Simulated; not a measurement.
# Li4Zn2Sn2Se8, PBE: a self-consistent calculation at fixed positions

Program: an electronic-structure code (development build), plane waves with its own PAW datasets. The cell is disordered. It was generated, and needn't be a real material.

## Input

Lengths are in Å, energies in eV and positions fractional. Keys for the starting density, mixing and convergence are left out.

```yaml
crystal:
  lattice:
    - [8.391738, -0.420551, 0.245978]
    - [1.507346, 8.186452, -0.106454]
    - [-0.439282, -0.702435, 5.896652]
  atoms:
    - { symbol: Li, position: [0.096532, 0.504862, 0.002421] }
    - { symbol: Li, position: [0.976128, 0.197045, 0.087915] }
    - { symbol: Li, position: [0.104238, 0.376772, 0.506276] }
    - { symbol: Li, position: [0.781999, 0.75267, 0.96786] }
    - { symbol: Zn, position: [0.682136, 0.084842, 0.245274] }
    - { symbol: Zn, position: [0.435584, 0.741801, 0.12002] }
    - { symbol: Sn, position: [0.754129, 0.396831, 0.781166] }
    - { symbol: Sn, position: [0.23565, 0.016289, 0.529493] }
    - { symbol: Se, position: [0.600257, 0.438007, 0.257422] }
    - { symbol: Se, position: [0.853311, 0.028221, 0.663625] }
    - { symbol: Se, position: [0.450169, 0.2814, 0.586318] }
    - { symbol: Se, position: [0.081107, 0.73084, 0.638155] }
    - { symbol: Se, position: [0.343181, 0.23887, 0.113382] }
    - { symbol: Se, position: [0.53491, 0.990617, 0.807754] }
    - { symbol: Se, position: [0.092116, 0.855814, 0.113673] }
    - { symbol: Se, position: [0.757451, 0.717283, 0.453219] }
kpoints:
  mp_grid: { grid: [2, 3, 3], shift: [0.0, 0.0, 0.0] }
magnetization:
  spin_polarized: false
scf:
  occupations: { method: fermi_dirac }
  lower_state_search: "off"
hamiltonian:
  pseudopotentials: { kind: paw }
  xc: pbe
basis:
  ecutwfc: 420
```

## Result

- Free energy: -63258.3420 eV per cell, -3953.6464 eV per atom (its zero depends on the PAW datasets)
- Energy extrapolated to zero smearing: -63258.2109 eV per cell
- Valence electrons: 192
- k-points at the start of the run: 10
- Spin: not polarised

Electrons near each atom are the smooth valence density's integral over a sphere (radii in Å: Li 1.40, Zn 1.40, Sn 1.40, Se 1.40). The spheres may overlap, only waves up to 11 Å⁻¹ are summed, and the values aren't ionic charges.

| Atom | Electrons |
|---|---|
| Li 1 | 2.37 |
| Li 2 | 2.41 |
| Li 3 | 2.39 |
| Li 4 | 2.44 |
| Zn 5 | 10.85 |
| Zn 6 | 10.80 |
| Sn 7 | 12.01 |
| Sn 8 | 12.00 |
| Se 9 | 14.71 |
| Se 10 | 14.78 |
| Se 11 | 14.78 |
| Se 12 | 14.76 |
| Se 13 | 14.74 |
| Se 14 | 14.74 |
| Se 15 | 14.81 |
| Se 16 | 14.70 |

Long-wave Fourier components of the smooth valence density, as the integral over the cell of the density times exp(-iG·r), in electrons:

| h k l | d, Å | Re | Im |
|---|---|---|---|
| 1 0 0 | 8.332 | -20.1 | 12.1 |
| 0 1 0 | 8.174 | 26.5 | -0.76 |
| 1 1 0 | 6.245 | 8.16 | 24.8 |
| 0 0 1 | 5.893 | -13.1 | 1.76 |
| 1 -1 0 | 5.496 | 8.07 | -44.1 |
| 0 1 -1 | 5.128 | -2.80 | -14.8 |
| 1 0 -1 | 4.858 | -0.54 | -26.7 |
| 1 0 1 | 4.765 | -15.6 | 3.78 |
| 1 1 -1 | 4.571 | 14.2 | -0.35 |
| 0 1 1 | 4.495 | 1.00 | 11.6 |
| 1 -1 1 | 4.189 | -18.8 | -7.25 |
| 2 0 0 | 4.166 | -2.01 | -11.6 |
| 0 2 0 | 4.087 | -11.9 | 12.2 |
| 1 1 1 | 4.048 | -4.50 | -19.0 |

This state isn't known to be the ground state.
